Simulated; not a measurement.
# SrRh3B, PBE: a self-consistent calculation at fixed positions

Program: an electronic-structure code (development build), plane waves with its own PAW datasets. The cell is a known structure type with other elements put in, then strained and with its atoms displaced. It was generated, and needn't be a real material.

## Input

Lengths are in Å, energies in eV and positions fractional. Keys for the starting density, mixing and convergence are left out.

```yaml
crystal:
  lattice:
    - [4.162017, -0.06346, -0.014359]
    - [-0.06346, 4.186996, 0.031677]
    - [-0.014359, 0.031677, 4.205694]
  atoms:
    - { symbol: Sr, position: [0.055368, 0.028539, 0.992043] }
    - { symbol: Rh, position: [0.949163, 0.520212, 0.523407] }
    - { symbol: Rh, position: [0.467108, 0.003975, 0.507544] }
    - { symbol: Rh, position: [0.488572, 0.481611, 0.049349] }
    - { symbol: B, position: [0.509805, 0.480101, 0.479193] }
kpoints:
  mp_grid: { grid: [4, 4, 4], shift: [0.0, 0.5, 0.5] }
magnetization:
  spin_polarized: false
scf:
  occupations: { method: fermi_dirac }
  lower_state_search: "off"
hamiltonian:
  pseudopotentials: { kind: paw }
  xc: pbe
basis:
  ecutwfc: 420
```

## Result

- Free energy: -22908.5319 eV per cell, -4581.7064 eV per atom (its zero depends on the PAW datasets)
- Energy extrapolated to zero smearing: -22908.4604 eV per cell
- Valence electrons: 64
- k-points at the start of the run: 32
- Spin: not polarised

Electrons near each atom are the smooth valence density's integral over a sphere (radii in Å: Sr 1.40, Rh 1.40, B 1.15). The spheres may overlap, only waves up to 11 Å⁻¹ are summed, and the values aren't ionic charges.

| Atom | Electrons |
|---|---|
| Sr 1 | 8.46 |
| Rh 2 | 16.56 |
| Rh 3 | 16.52 |
| Rh 4 | 16.64 |
| B 5 | 3.98 |

Long-wave Fourier components of the smooth valence density, as its integral over the cell times exp(-iG·r), in electrons:

| h k l | d, Å | Re | Im |
|---|---|---|---|
| 0 0 1 | 4.205 | -9.26 | -1.47 |
| 0 1 0 | 4.185 | -8.65 | -1.61 |
| 1 0 0 | 4.160 | -9.50 | -1.55 |
| 1 -1 0 | 2.996 | -3.43 | -8.67 |
| 0 1 1 | 2.989 | -4.95 | -0.21 |
| 1 0 -1 | 2.967 | -3.47 | -8.23 |
| 1 0 1 | 2.948 | -4.56 | 1.12 |
| 0 1 -1 | 2.945 | -3.86 | -5.47 |
| 1 1 0 | 2.907 | -5.09 | -4.14 |
| 1 -1 -1 | 2.458 | 26.7 | 9.35 |
| 1 -1 1 | 2.423 | 27.4 | 0.81 |
| 1 1 1 | 2.398 | 27.6 | -1.21 |
| 1 1 -1 | 2.385 | 25.6 | 7.20 |
| 0 0 2 | 2.103 | 23.0 | -6.55 |

This state isn't known to be the ground state.
